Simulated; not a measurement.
# AgLaO2, r2SCAN: a self-consistent calculation at fixed positions

Program: an electronic-structure code (development build), plane waves with its own PAW datasets. The cell is a known structure type with other elements put in, at an estimated volume. It was generated, and needn't be a real material.

## Input

Lengths are in Å, energies in eV and positions fractional. Keys for the starting density, mixing and convergence are left out.

```yaml
crystal:
  lattice:
    - [3.340578, 0.0, 0.0]
    - [-1.670289, 2.893029, 0.0]
    - [0.0, -1.928683, 5.722381]
  atoms:
    - { symbol: Ag, position: [0.5, 0.0, 0.5] }
    - { symbol: La, position: [0.0, 0.0, 0.0] }
    - { symbol: O, position: [0.262, 0.524, 0.786] }
    - { symbol: O, position: [0.738, 0.476, 0.214] }
kpoints:
  mp_grid: { grid: [6, 7, 3], shift: [0.0, 0.0, 0.0] }
magnetization:
  spin_polarized: false
scf:
  occupations: { method: fermi_dirac }
  lower_state_search: "off"
hamiltonian:
  pseudopotentials: { kind: paw }
  xc: r2scan
basis:
  ecutwfc: 500
```

## Result

- Free energy: -15008.0824 eV per cell, -3752.0206 eV per atom (its zero depends on the PAW datasets)
- Energy extrapolated to zero smearing: -15008.0823 eV per cell
- Valence electrons: 42
- k-points at the start of the run: 64
- Spin: not polarised

Electrons near each atom are the smooth valence density's integral over a sphere (radii in Å: Ag 1.40, La 1.40, O 0.95). The spheres may overlap, only waves up to 11 Å⁻¹ are summed, and the values aren't ionic charges.

| Atom | Electrons |
|---|---|
| Ag 1 | 17.92 |
| La 2 | 8.67 |
| O 3 | 5.76 |
| O 4 | 5.76 |

Long-wave Fourier components of the smooth valence density, as its integral over the cell times exp(-iG·r), in electrons:

| h k l | d, Å | Re | Im |
|---|---|---|---|
| 0 0 1 | 5.722 | -6.21 | 0.00 |
| 0 0 2 | 2.861 | 8.14 | 0.00 |
| 0 1 -1 | 2.853 | -9.15 | 0.00 |
| 1 0 0 | 2.853 | -9.15 | 0.00 |
| 1 -1 0 | 2.853 | -9.15 | 0.00 |
| 0 1 0 | 2.741 | 6.88 | 0.00 |
| 1 0 -1 | 2.741 | 6.88 | 0.00 |
| 1 -1 1 | 2.741 | 6.88 | 0.00 |
| 0 1 -2 | 2.399 | 20.4 | 0.00 |
| 1 0 1 | 2.399 | 20.4 | 0.00 |
| 1 -1 -1 | 2.399 | 20.4 | 0.00 |
| 0 1 1 | 2.212 | -10.2 | 0.00 |
| 1 0 -2 | 2.212 | -10.2 | 0.00 |
| 1 -1 2 | 2.212 | -10.2 | 0.00 |

This state isn't known to be the ground state.
